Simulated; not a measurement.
# CuGe7O16, PBE +U: a self-consistent calculation at fixed positions

Program: an electronic-structure code (development build), plane waves with its own PAW datasets. The cell is a crystal's, with a point defect. It was generated, and needn't be a real material.

## Input

Lengths are in Å, energies in eV and positions fractional. Keys for the starting density, mixing and convergence are left out.

```yaml
crystal:
  lattice:
    - [4.46168605, 4.46168605, 0.0]
    - [-4.46168605, 4.46168605, 0.0]
    - [0.0, 0.0, 5.88942558]
  atoms:
    - { symbol: Cu, position: [0.0, 0.0, 0.0], spin: 1.0 }
    - { symbol: Ge, position: [0.0, 0.0, 0.5] }
    - { symbol: Ge, position: [0.5, 0.5, 0.0] }
    - { symbol: Ge, position: [0.5, 0.5, 0.5] }
    - { symbol: Ge, position: [0.5, 0.0, 0.25] }
    - { symbol: Ge, position: [0.5, 0.0, 0.75] }
    - { symbol: Ge, position: [0.0, 0.5, 0.25] }
    - { symbol: Ge, position: [0.0, 0.5, 0.75] }
    - { symbol: O, position: [0.304, 0.0, 0.0] }
    - { symbol: O, position: [0.304, 0.0, 0.5] }
    - { symbol: O, position: [0.804, 0.5, 0.0] }
    - { symbol: O, position: [0.804, 0.5, 0.5] }
    - { symbol: O, position: [0.696, 0.0, 0.0] }
    - { symbol: O, position: [0.696, 0.0, 0.5] }
    - { symbol: O, position: [0.196, 0.5, 0.0] }
    - { symbol: O, position: [0.196, 0.5, 0.5] }
    - { symbol: O, position: [0.5, 0.696, 0.25] }
    - { symbol: O, position: [0.5, 0.696, 0.75] }
    - { symbol: O, position: [0.0, 0.196, 0.25] }
    - { symbol: O, position: [0.0, 0.196, 0.75] }
    - { symbol: O, position: [0.5, 0.304, 0.25] }
    - { symbol: O, position: [0.5, 0.304, 0.75] }
    - { symbol: O, position: [0.0, 0.804, 0.25] }
    - { symbol: O, position: [0.0, 0.804, 0.75] }
kpoints:
  mp_grid: { grid: [3, 3, 3], shift: [0.0, 0.0, 0.0] }
magnetization:
  spin_polarized: true
scf:
  occupations: { method: fermi_dirac, width: 0.0543 }
hamiltonian:
  pseudopotentials: { kind: paw }
  xc: pbe
  hubbard:
    projectors: all-electron-ortho-atomic
    sites: [{ species: Cu, l: d, u_eff: 2.17 }]
basis:
  ecutwfc: 420
total_charge: -2
```

## Result

- Free energy: -45741.1437 eV per cell, -1905.8810 eV per atom (its zero depends on the PAW datasets)
- Energy extrapolated to zero smearing: -45741.1341 eV per cell
- Valence electrons: 215
- k-points at the start of the run: 8
- Spin: collinear

Electrons near each atom are the smooth valence density's integral over a sphere (radii in Å: Cu 1.40, Ge 1.40, O 0.95). The spheres may overlap, only waves up to 11 Å⁻¹ are summed, and the values aren't ionic charges. The spin moments are the program's own, from other spheres that don't overlap.

| Atom | Electrons | Spin moment, μB |
|---|---|---|
| Cu 1 | 19.83 | 0.68 |
| Ge 2 | 14.16 | 0.00 |
| Ge 3 | 14.16 | 0.00 |
| Ge 4 | 14.18 | 0.00 |
| Ge 5 | 14.18 | 0.00 |
| Ge 6 | 14.18 | 0.00 |
| Ge 7 | 14.18 | 0.00 |
| Ge 8 | 14.18 | 0.00 |
| O 9 | 5.77 | 0.08 |
| O 10 | 5.81 | 0.00 |
| O 11 | 5.81 | 0.00 |
| O 12 | 5.82 | 0.01 |
| O 13 | 5.77 | 0.08 |
| O 14 | 5.81 | 0.00 |
| O 15 | 5.81 | 0.00 |
| O 16 | 5.82 | 0.01 |
| O 17 | 5.81 | 0.00 |
| O 18 | 5.81 | 0.00 |
| O 19 | 5.78 | 0.06 |
| O 20 | 5.78 | 0.06 |
| O 21 | 5.81 | 0.00 |
| O 22 | 5.81 | 0.00 |
| O 23 | 5.78 | 0.06 |
| O 24 | 5.78 | 0.06 |

Eigenvalues of the Hubbard occupation matrices (spin up; spin down):

- Cu 1 3d: 0.98 0.98 0.99 0.99 1.00; 0.62 0.74 0.99 0.99 1.00

Long-wave Fourier components of the smooth valence density, as its integral over the cell times exp(-iG·r), in electrons:

| h k l | d, Å | Re | Im |
|---|---|---|---|
| 0 1 0 | 6.310 | 5.36 | 0.00 |
| 1 0 0 | 6.310 | 5.43 | 0.00 |
| 0 0 1 | 5.889 | 5.29 | 0.00 |
| 1 1 0 | 4.462 | 5.22 | 0.00 |
| 1 -1 0 | 4.462 | 5.22 | 0.00 |
| 0 1 1 | 4.305 | 5.36 | 0.00 |
| 0 1 -1 | 4.305 | 5.36 | 0.00 |
| 1 0 1 | 4.305 | 5.16 | 0.00 |
| 1 0 -1 | 4.305 | 5.16 | 0.00 |
| 1 1 1 | 3.556 | 5.11 | 0.00 |
| 1 1 -1 | 3.556 | 5.11 | 0.00 |
| 1 -1 1 | 3.556 | 5.11 | 0.00 |
| 1 -1 -1 | 3.556 | 5.11 | 0.00 |
| 0 2 0 | 3.155 | 90.5 | 0.00 |

This state isn't known to be the ground state.
